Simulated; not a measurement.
# MgBi2ClO4, PBEsol: a self-consistent calculation at fixed positions

Program: an electronic-structure code (development build), plane waves with its own PAW datasets. The cell is a known structure type with other elements put in, then strained and with its atoms displaced. It was generated, and needn't be a real material.

## Input

Lengths are in Å, energies in eV and positions fractional. Keys for the starting density, mixing and convergence are left out.

```yaml
crystal:
  lattice:
    - [3.733999, -0.03305, 0.067378]
    - [-0.03305, 3.63933, -0.002067]
    - [0.159797, -0.004901, 8.29497]
  atoms:
    - { symbol: Mg, position: [0.031182, 0.009608, 0.993507] }
    - { symbol: Bi, position: [0.538342, 0.504164, 0.718259] }
    - { symbol: Bi, position: [0.486242, 0.490164, 0.270572] }
    - { symbol: Cl, position: [0.939359, 0.018504, 0.507287] }
    - { symbol: O, position: [0.46646, 0.962535, 0.840844] }
    - { symbol: O, position: [0.01785, 0.535167, 0.848829] }
    - { symbol: O, position: [0.508129, 0.993991, 0.1545] }
    - { symbol: O, position: [0.995732, 0.477688, 0.145736] }
kpoints:
  mp_grid: { grid: [5, 5, 2], shift: [0.0, 0.5, 0.5] }
magnetization:
  spin_polarized: false
scf:
  occupations: { method: fermi_dirac }
  lower_state_search: "off"
hamiltonian:
  pseudopotentials: { kind: paw }
  xc: pbesol
basis:
  ecutwfc: 420
```

## Result

- Free energy: -29700.5086 eV per cell, -3712.5636 eV per atom (its zero depends on the PAW datasets)
- Energy extrapolated to zero smearing: -29700.4550 eV per cell
- Valence electrons: 71
- k-points at the start of the run: 25
- Spin: not polarised

Electrons near each atom are the smooth valence density's integral over a sphere (radii in Å: Mg 1.40, Bi 1.40, Cl 1.28, O 0.95). The spheres may overlap, only waves up to 11 Å⁻¹ are summed, and the values aren't ionic charges.

| Atom | Electrons |
|---|---|
| Mg 1 | 9.39 |
| Bi 2 | 13.06 |
| Bi 3 | 13.08 |
| Cl 4 | 6.21 |
| O 5 | 5.75 |
| O 6 | 5.69 |
| O 7 | 5.74 |
| O 8 | 5.70 |

Long-wave Fourier components of the smooth valence density, as its integral over the cell times exp(-iG·r), in electrons:

| h k l | d, Å | Re | Im |
|---|---|---|---|
| 0 0 1 | 8.291 | 11.9 | 0.73 |
| 0 0 2 | 4.145 | -13.5 | -1.37 |
| 1 0 0 | 3.732 | -6.80 | 0.38 |
| 0 1 0 | 3.639 | -6.52 | 0.42 |
| 1 0 1 | 3.451 | 5.72 | -3.11 |
| 1 0 -1 | 3.356 | 8.16 | -4.78 |
| 0 1 -1 | 3.333 | 8.87 | 0.46 |
| 0 1 1 | 3.331 | 3.17 | 1.48 |
| 1 0 2 | 2.826 | 26.8 | 0.50 |
| 0 0 3 | 2.764 | -5.73 | 1.21 |
| 0 1 -2 | 2.736 | 24.3 | -2.24 |
| 0 1 2 | 2.734 | 20.2 | 0.04 |
| 1 0 -2 | 2.723 | 20.7 | -1.92 |
| 1 -1 0 | 2.629 | 6.16 | -0.36 |

This state isn't known to be the ground state.
